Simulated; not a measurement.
# Sr4H8, r2SCAN: a self-consistent calculation at fixed positions

Program: an electronic-structure code (development build), plane waves with its own PAW datasets. The cell is strained, with displaced atoms. It was generated, and needn't be a real material.

## Input

Lengths are in Å, energies in eV and positions fractional. Keys for the starting density, mixing and convergence are left out.

```yaml
crystal:
  lattice:
    - [6.297522, -0.088755, -0.117891]
    - [-0.102409, 7.441694, 0.014037]
    - [-0.071783, 0.007408, 3.947142]
  atoms:
    - { symbol: Sr, position: [0.004226, 0.103455, 0.2398] }
    - { symbol: Sr, position: [0.993115, 0.888041, 0.743895] }
    - { symbol: Sr, position: [0.505688, 0.387266, 0.270732] }
    - { symbol: Sr, position: [0.491641, 0.614121, 0.750319] }
    - { symbol: H, position: [0.009551, 0.429665, 0.247713] }
    - { symbol: H, position: [0.993961, 0.564537, 0.742055] }
    - { symbol: H, position: [0.508249, 0.06716, 0.241174] }
    - { symbol: H, position: [0.494222, 0.924917, 0.752253] }
    - { symbol: H, position: [0.239203, 0.742203, 0.236148] }
    - { symbol: H, position: [0.748492, 0.251851, 0.741105] }
    - { symbol: H, position: [0.748982, 0.762985, 0.259051] }
    - { symbol: H, position: [0.248775, 0.244735, 0.747043] }
kpoints:
  mp_grid: { grid: [3, 3, 5], shift: [0.0, 0.5, 0.5] }
magnetization:
  spin_polarized: false
scf:
  occupations: { method: fermi_dirac, width: 0.0129 }
  lower_state_search: "off"
hamiltonian:
  pseudopotentials: { kind: paw }
  xc: r2scan
basis:
  ecutwfc: 500
```

## Result

- Free energy: -14339.9864 eV per cell, -1194.9989 eV per atom (its zero depends on the PAW datasets)
- Energy extrapolated to zero smearing: -14339.9864 eV per cell
- Valence electrons: 48
- k-points at the start of the run: 23
- Spin: not polarised

Electrons near each atom are the smooth valence density's integral over a sphere (radii in Å: Sr 1.40, H 0.66). The spheres may overlap, only waves up to 11 Å⁻¹ are summed, and the values aren't ionic charges.

| Atom | Electrons |
|---|---|
| Sr 1 | 8.24 |
| Sr 2 | 8.25 |
| Sr 3 | 8.21 |
| Sr 4 | 8.22 |
| H 5 | 0.55 |
| H 6 | 0.55 |
| H 7 | 0.56 |
| H 8 | 0.57 |
| H 9 | 0.59 |
| H 10 | 0.58 |
| H 11 | 0.59 |
| H 12 | 0.59 |

Long-wave Fourier components of the smooth valence density, as the integral over the cell of the density times exp(-iG·r), in electrons:

| h k l | d, Å | Re | Im |
|---|---|---|---|
| 0 1 0 | 7.439 | 0.43 | 0.40 |
| 1 0 0 | 6.293 | 0.08 | 0.00 |
| 1 -1 0 | 4.872 | 17.6 | 0.05 |
| 1 1 0 | 4.740 | 17.5 | 0.52 |
| 0 0 1 | 3.945 | -0.65 | 0.07 |
| 0 2 0 | 3.720 | 2.83 | 0.25 |
| 0 1 1 | 3.490 | -11.0 | -0.04 |
| 0 1 -1 | 3.481 | 12.4 | 0.39 |
| 1 0 -1 | 3.399 | 0.67 | -0.10 |
| 1 0 1 | 3.288 | 0.80 | -0.31 |
| 1 -2 0 | 3.242 | 1.64 | -0.11 |
| 1 2 0 | 3.164 | -0.22 | 0.10 |
| 2 0 0 | 3.146 | 19.9 | 0.14 |
| 1 -1 -1 | 3.113 | 0.14 | 0.88 |

This state isn't known to be the ground state.
